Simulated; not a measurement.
# Zn6MoN8, r2SCAN: a self-consistent calculation at fixed positions

Program: an electronic-structure code (development build), plane waves with its own PAW datasets. The cell is a crystal's, with a point defect. It was generated, and needn't be a real material.

## Input

Lengths are in Å, energies in eV and positions fractional. Keys for the starting density, mixing and convergence are left out.

```yaml
crystal:
  lattice:
    - [6.533637, -0.111822, -0.051318]
    - [-0.096864, 5.5676, 0.033569]
    - [-0.041621, 0.03143, 5.240972]
  atoms:
    - { symbol: Zn, position: [0.256653, 0.824684, 0.690888] }
    - { symbol: Zn, position: [0.239212, 0.203707, 0.15801] }
    - { symbol: Zn, position: [0.735428, 0.866705, 0.646026] }
    - { symbol: Zn, position: [0.75815, 0.160891, 0.140108] }
    - { symbol: Zn, position: [0.00215, 0.321829, 0.658223] }
    - { symbol: Zn, position: [0.488601, 0.706764, 0.179664] }
    - { symbol: Mo, position: [0.999339, 0.674364, 0.15836] }
    - { symbol: "N", position: [0.759252, 0.822734, 0.043393] }
    - { symbol: "N", position: [0.772876, 0.185863, 0.526983] }
    - { symbol: "N", position: [0.219679, 0.822487, 0.995574] }
    - { symbol: "N", position: [0.248377, 0.14937, 0.506543] }
    - { symbol: "N", position: [0.01451, 0.290437, 0.075441] }
    - { symbol: "N", position: [0.533717, 0.71022, 0.636849] }
    - { symbol: "N", position: [0.030076, 0.684909, 0.595101] }
    - { symbol: "N", position: [0.495632, 0.280892, 0.106319] }
kpoints:
  mp_grid: { grid: [3, 3, 4], shift: [0.0, 0.5, 0.5] }
magnetization:
  spin_polarized: false
scf:
  occupations: { method: fermi_dirac }
  lower_state_search: "off"
hamiltonian:
  pseudopotentials: { kind: paw }
  xc: r2scan
basis:
  ecutwfc: 500
```

## Result

- Free energy: -27984.4650 eV per cell, -1865.6310 eV per atom (its zero depends on the PAW datasets)
- Energy extrapolated to zero smearing: -27984.3218 eV per cell
- Valence electrons: 126
- k-points at the start of the run: 18
- Spin: not polarised

Electrons near each atom are the smooth valence density's integral over a sphere (radii in Å: Zn 1.40, Mo 1.40, N 1.02). The spheres may overlap, only waves up to 11 Å⁻¹ are summed, and the values aren't ionic charges.

| Atom | Electrons |
|---|---|
| Zn 1 | 13.22 |
| Zn 2 | 13.25 |
| Zn 3 | 12.82 |
| Zn 4 | 12.37 |
| Zn 5 | 11.94 |
| Zn 6 | 11.23 |
| Mo 7 | 13.00 |
| N 8 | 4.99 |
| N 9 | 4.77 |
| N 10 | 5.22 |
| N 11 | 4.64 |
| N 12 | 5.14 |
| N 13 | 4.92 |
| N 14 | 4.89 |
| N 15 | 4.73 |

Long-wave Fourier components of the smooth valence density, as its integral over the cell times exp(-iG·r), in electrons:

| h k l | d, Å | Re | Im |
|---|---|---|---|
| 1 0 0 | 6.530 | 13.6 | -1.27 |
| 0 1 0 | 5.565 | 11.3 | 8.86 |
| 0 0 1 | 5.240 | 7.68 | -7.66 |
| 1 -1 0 | 4.309 | -7.37 | 15.3 |
| 1 1 0 | 4.165 | -5.80 | -7.02 |
| 1 0 -1 | 4.118 | -3.06 | -8.50 |
| 1 0 1 | 4.056 | -2.04 | 4.47 |
| 0 1 1 | 3.837 | -14.2 | 1.95 |
| 0 1 -1 | 3.793 | 10.5 | -6.85 |
| 1 -1 -1 | 3.360 | 6.93 | 2.54 |
| 1 -1 1 | 3.297 | -4.27 | -12.3 |
| 2 0 0 | 3.265 | -9.17 | -3.39 |
| 1 1 -1 | 3.263 | -4.51 | 4.34 |
| 1 1 1 | 3.259 | 10.6 | 6.25 |

This state isn't known to be the ground state.
